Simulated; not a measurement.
# O7As2Mg2, a composed functional: a self-consistent calculation at fixed positions

Program: an electronic-structure code (development build), plane waves with its own PAW datasets. The cell is strained, with displaced atoms. It was generated, and needn't be a real material.

## Input

Lengths are in Å, energies in eV and positions fractional. Keys for the starting density, mixing and convergence are left out.

```yaml
crystal:
  lattice:
    - [3.19007, 4.327507, -0.10903]
    - [3.244127, -4.369345, -0.024732]
    - [1.210026, 0.038543, -4.719913]
  atoms:
    - { symbol: O, position: [0.408955, 0.075736, 0.304989] }
    - { symbol: O, position: [0.915068, 0.590786, 0.714891] }
    - { symbol: O, position: [0.596807, 0.929308, 0.720645] }
    - { symbol: O, position: [0.069837, 0.385939, 0.285769] }
    - { symbol: As, position: [0.234132, 0.234064, 0.099762] }
    - { symbol: As, position: [0.766468, 0.764567, 0.908217] }
    - { symbol: O, position: [0.406045, 0.407405, 0.756601] }
    - { symbol: O, position: [0.604899, 0.601558, 0.246314] }
    - { symbol: O, position: [0.000455, 0.00142, 0.991314] }
    - { symbol: Mg, position: [0.299939, 0.709856, 0.497643] }
    - { symbol: Mg, position: [0.682472, 0.305846, 0.493281] }
kpoints:
  mp_grid: { grid: [4, 4, 4], shift: [0.0, 0.5, 0.0] }
magnetization:
  spin_polarized: false
scf:
  occupations: { method: gaussian, width: 0.1168 }
  lower_state_search: "off"
hamiltonian:
  pseudopotentials: { kind: paw }
  xc: { exchange: { b88: 0.64, pbe: 0.36 }, correlation: pbesol }
basis:
  ecutwfc: 420
```

## Result

- Free energy: -17581.3407 eV per cell, -1598.3037 eV per atom (its zero depends on the PAW datasets)
- Energy extrapolated to zero smearing: -17581.3407 eV per cell
- Valence electrons: 92
- k-points at the start of the run: 32
- Spin: not polarised

Electrons near each atom are the smooth valence density's integral over a sphere (radii in Å: O 0.95, As 1.40, Mg 1.40). The spheres may overlap, only waves up to 11 Å⁻¹ are summed, and the values aren't ionic charges.

| Atom | Electrons |
|---|---|
| O 1 | 5.76 |
| O 2 | 5.81 |
| O 3 | 5.77 |
| O 4 | 5.87 |
| As 5 | 16.42 |
| As 6 | 16.65 |
| O 7 | 5.78 |
| O 8 | 5.83 |
| O 9 | 5.98 |
| Mg 10 | 9.44 |
| Mg 11 | 9.59 |

Long-wave Fourier components of the smooth valence density, as the integral over the cell of the density times exp(-iG·r), in electrons:

| h k l | d, Å | Re | Im |
|---|---|---|---|
| 0 1 0 | 5.089 | -5.13 | -0.36 |
| 1 0 0 | 5.006 | -6.48 | 0.62 |
| 0 0 1 | 4.693 | 3.86 | -0.40 |
| 1 -1 0 | 4.348 | 16.9 | -1.36 |
| 1 0 1 | 3.897 | -4.03 | 0.83 |
| 0 1 1 | 3.877 | -6.68 | 0.52 |
| 1 -1 1 | 3.221 | 35.3 | 1.56 |
| 1 -1 -1 | 3.158 | 34.5 | 1.88 |
| 0 1 -1 | 3.139 | 25.2 | 0.49 |
| 1 1 0 | 3.099 | -15.9 | -1.00 |
| 1 0 -1 | 3.090 | 26.1 | 0.84 |
| 1 1 1 | 2.981 | -34.0 | 0.65 |
| 1 -2 0 | 2.643 | 7.67 | 1.76 |
| 2 -1 0 | 2.608 | 10.6 | 2.14 |

This state isn't known to be the ground state.
